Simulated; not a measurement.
# Cu2S4, PBE with spin-orbit coupling: a self-consistent calculation at fixed positions

Program: an electronic-structure code (development build), plane waves with its own PAW datasets. The cell is a known structure type with other elements put in, at an estimated volume. It was generated, and needn't be a real material.

## Input

Lengths are in Å, energies in eV and positions fractional. Keys for the starting density, mixing and convergence are left out.

```yaml
crystal:
  lattice:
    - [4.80509686, 0.0, 0.0]
    - [0.0, 5.93508643, 0.0]
    - [0.0, 0.0, 3.59062149]
  atoms:
    - { symbol: Cu, position: [0.0, 0.0, 0.0], spin: 1, spin_axis: [0.0, 0.0, 1.0] }
    - { symbol: Cu, position: [0.5, 0.5, 0.5], spin: 1, spin_axis: [0.0, 0.0, 1.0] }
    - { symbol: S, position: [0.184, 0.385, 0.0] }
    - { symbol: S, position: [0.816, 0.615, 0.0] }
    - { symbol: S, position: [0.684, 0.115, 0.5] }
    - { symbol: S, position: [0.316, 0.885, 0.5] }
kpoints:
  mp_grid: { grid: [4, 3, 5], shift: [0.0, 0.5, 0.5] }
magnetization:
  noncollinear: true
  spin_orbit: true
scf:
  occupations: { method: fermi_dirac }
hamiltonian:
  pseudopotentials: { kind: paw_fr }
  xc: pbe
basis:
  ecutwfc: 420
```

## Result

- Free energy: -16859.6560 eV per cell, -2809.9427 eV per atom (its zero depends on the PAW datasets)
- Energy extrapolated to zero smearing: -16859.6037 eV per cell
- Valence electrons: 62
- k-points at the start of the run: 18
- Spin: spinor wavefunctions, with every site's spin moment under 0.01 μB

Electrons near each atom are the smooth valence density's integral over a sphere (radii in Å: Cu 1.40, S 1.32). The spheres may overlap, only waves up to 11 Å⁻¹ are summed, and the values aren't ionic charges.

| Atom | Electrons |
|---|---|
| Cu 1 | 18.61 |
| Cu 2 | 18.61 |
| S 3 | 5.29 |
| S 4 | 5.29 |
| S 5 | 5.29 |
| S 6 | 5.29 |

Long-wave Fourier components of the smooth valence density, as its integral over the cell times exp(-iG·r), in electrons:

| h k l | d, Å | Re | Im |
|---|---|---|---|
| 1 1 0 | 3.735 | 27.5 | 0.00 |
| 1 -1 0 | 3.735 | 27.5 | 0.00 |
| 0 1 1 | 3.072 | 21.5 | 0.00 |
| 0 1 -1 | 3.072 | 21.5 | 0.00 |
| 0 2 0 | 2.967 | 30.2 | 0.00 |
| 1 0 1 | 2.876 | 32.3 | 0.00 |
| 1 0 -1 | 2.876 | 32.3 | 0.00 |
| 1 1 1 | 2.588 | -4.48 | 0.00 |
| 1 1 -1 | 2.588 | -4.48 | 0.00 |
| 1 -1 1 | 2.588 | 4.48 | 0.00 |
| 1 -1 -1 | 2.588 | 4.48 | 0.00 |
| 1 2 0 | 2.525 | 6.58 | 0.00 |
| 1 -2 0 | 2.525 | -6.58 | 0.00 |
| 2 0 0 | 2.402 | 21.4 | 0.00 |

This state isn't known to be the ground state.
